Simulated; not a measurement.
# Sn2W2Pt, r2SCAN with spin-orbit coupling: a self-consistent calculation at fixed positions

Program: an electronic-structure code (development build), plane waves with its own PAW datasets. The cell is a crystal's, with a point defect. It was generated, and needn't be a real material.

## Input

Lengths are in Å, energies in eV and positions fractional. Keys for the starting density, mixing and convergence are left out.

```yaml
crystal:
  lattice:
    - [-3.158574, 6.416812, 3.204848]
    - [3.173806, -0.042834, 3.305748]
    - [3.194684, 3.258317, -0.063711]
  atoms:
    - { symbol: Sn, position: [0.005461, 0.011316, 0.985169] }
    - { symbol: Sn, position: [0.488563, 0.476885, 0.010321] }
    - { symbol: W, position: [0.152908, 0.397619, 0.237129] }
    - { symbol: W, position: [0.662138, 0.824561, 0.235462] }
    - { symbol: Pt, position: [0.256918, 0.75567, 0.509366] }
kpoints:
  mp_grid: { grid: [3, 5, 5], shift: [0.0, 0.5, 0.0] }
magnetization:
  noncollinear: true
  spin_orbit: true
scf:
  occupations: { method: fermi_dirac }
hamiltonian:
  pseudopotentials: { kind: paw_fr }
  xc: r2scan
basis:
  ecutwfc: 500
```

## Result

- Free energy: -45307.3381 eV per cell, -9061.4676 eV per atom (its zero depends on the PAW datasets)
- Energy extrapolated to zero smearing: -45307.2301 eV per cell
- Valence electrons: 74
- k-points at the start of the run: 38
- Spin: spinor wavefunctions, with every site's spin moment under 0.01 μB

Electrons near each atom are the smooth valence density's integral over a sphere (radii in Å: Sn 1.40, W 1.40, Pt 1.40). The spheres may overlap, only waves up to 11 Å⁻¹ are summed, and the values aren't ionic charges.

| Atom | Electrons |
|---|---|
| Sn 1 | 12.42 |
| Sn 2 | 12.42 |
| W 3 | 12.29 |
| W 4 | 12.06 |
| Pt 5 | 16.86 |

Long-wave Fourier components of the smooth valence density, as its integral over the cell times exp(-iG·r), in electrons:

| h k l | d, Å | Re | Im |
|---|---|---|---|
| 1 0 0 | 7.394 | -0.09 | -17.4 |
| 0 1 0 | 4.001 | -2.78 | 14.0 |
| 1 0 1 | 3.959 | 1.56 | 13.4 |
| 0 1 1 | 3.849 | 1.23 | -10.1 |
| 0 0 1 | 3.805 | 8.02 | -17.1 |
| 1 -1 0 | 3.772 | 11.5 | 16.5 |
| 1 1 1 | 3.709 | 6.93 | 20.5 |
| 2 0 0 | 3.697 | -0.87 | -14.4 |
| 1 1 0 | 3.311 | 13.5 | 1.96 |
| 2 0 1 | 3.243 | 13.9 | 4.28 |
| 1 -1 -1 | 3.180 | 14.6 | 5.65 |
| 1 0 -1 | 3.002 | -0.33 | 9.08 |
| 2 1 1 | 2.956 | 3.51 | 6.19 |
| 2 -1 0 | 2.953 | -0.59 | 14.5 |

A later search on this cell and these settings reached a state 77 meV per atom lower, so the state above isn't the ground state.
